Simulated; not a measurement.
# Ir3Cr3As3, a composed functional: a self-consistent calculation at fixed positions

Program: an electronic-structure code (development build), plane waves with its own PAW datasets. The cell is a known structure type with other elements put in, then strained and with its atoms displaced. It was generated, and needn't be a real material.

## Input

Lengths are in Å, energies in eV and positions fractional. Keys for the starting density, mixing and convergence are left out.

```yaml
crystal:
  lattice:
    - [6.349133, -0.144125, -0.147405]
    - [-3.299382, 5.785339, 0.085869]
    - [-0.085848, 0.008182, 3.739384]
  atoms:
    - { symbol: Ir, position: [0.217487, 0.993429, 0.942952] }
    - { symbol: Ir, position: [0.76817, 0.755204, 0.042504] }
    - { symbol: Ir, position: [0.019094, 0.25412, 0.026279] }
    - { symbol: Cr, position: [0.618158, 0.994021, 0.474571] }
    - { symbol: Cr, position: [0.393425, 0.402743, 0.499316] }
    - { symbol: Cr, position: [0.042547, 0.569741, 0.437422] }
    - { symbol: As, position: [0.017229, 0.011986, 0.513624] }
    - { symbol: As, position: [0.336506, 0.670073, 0.946209] }
    - { symbol: As, position: [0.646081, 0.30428, 0.999032] }
kpoints:
  mp_grid: { grid: [4, 3, 5], shift: [0.0, 0.5, 0.5] }
magnetization:
  spin_polarized: false
scf:
  occupations: { method: fermi_dirac }
  lower_state_search: "off"
hamiltonian:
  pseudopotentials: { kind: paw }
  xc: { exchange: slater, correlation: lda }
basis:
  ecutwfc: 420
```

## Result

- Free energy: -59275.9262 eV per cell, -6586.2140 eV per atom (its zero depends on the PAW datasets)
- Energy extrapolated to zero smearing: -59275.6819 eV per cell
- Valence electrons: 138
- k-points at the start of the run: 31
- Spin: not polarised

Electrons near each atom are the smooth valence density's integral over a sphere (radii in Å: Ir 1.40, Cr 1.40, As 1.40). The spheres may overlap, only waves up to 11 Å⁻¹ are summed, and the values aren't ionic charges.

| Atom | Electrons |
|---|---|
| Ir 1 | 16.67 |
| Ir 2 | 16.21 |
| Ir 3 | 16.33 |
| Cr 4 | 13.27 |
| Cr 5 | 13.33 |
| Cr 6 | 13.33 |
| As 7 | 15.59 |
| As 8 | 14.55 |
| As 9 | 14.34 |

Long-wave Fourier components of the smooth valence density, as its integral over the cell times exp(-iG·r), in electrons:

| h k l | d, Å | Re | Im |
|---|---|---|---|
| 0 1 0 | 5.709 | 8.02 | -2.63 |
| 1 -1 0 | 5.650 | 8.93 | 6.19 |
| 1 0 0 | 5.441 | 10.3 | -6.27 |
| 0 0 1 | 3.736 | 14.1 | -1.95 |
| 1 -2 0 | 3.329 | 14.5 | -4.61 |
| 1 1 0 | 3.201 | 9.07 | 3.79 |
| 1 -1 -1 | 3.179 | -5.11 | -7.53 |
| 2 -1 0 | 3.170 | 8.99 | 0.69 |
| 1 0 -1 | 3.136 | -11.4 | 6.73 |
| 0 1 1 | 3.130 | -2.58 | 5.89 |
| 0 1 -1 | 3.122 | -1.81 | -3.54 |
| 1 -1 1 | 3.058 | 0.21 | -4.28 |
| 1 0 1 | 3.027 | 6.54 | -2.45 |
| 0 2 0 | 2.854 | 5.26 | 0.58 |

This state isn't known to be the ground state.
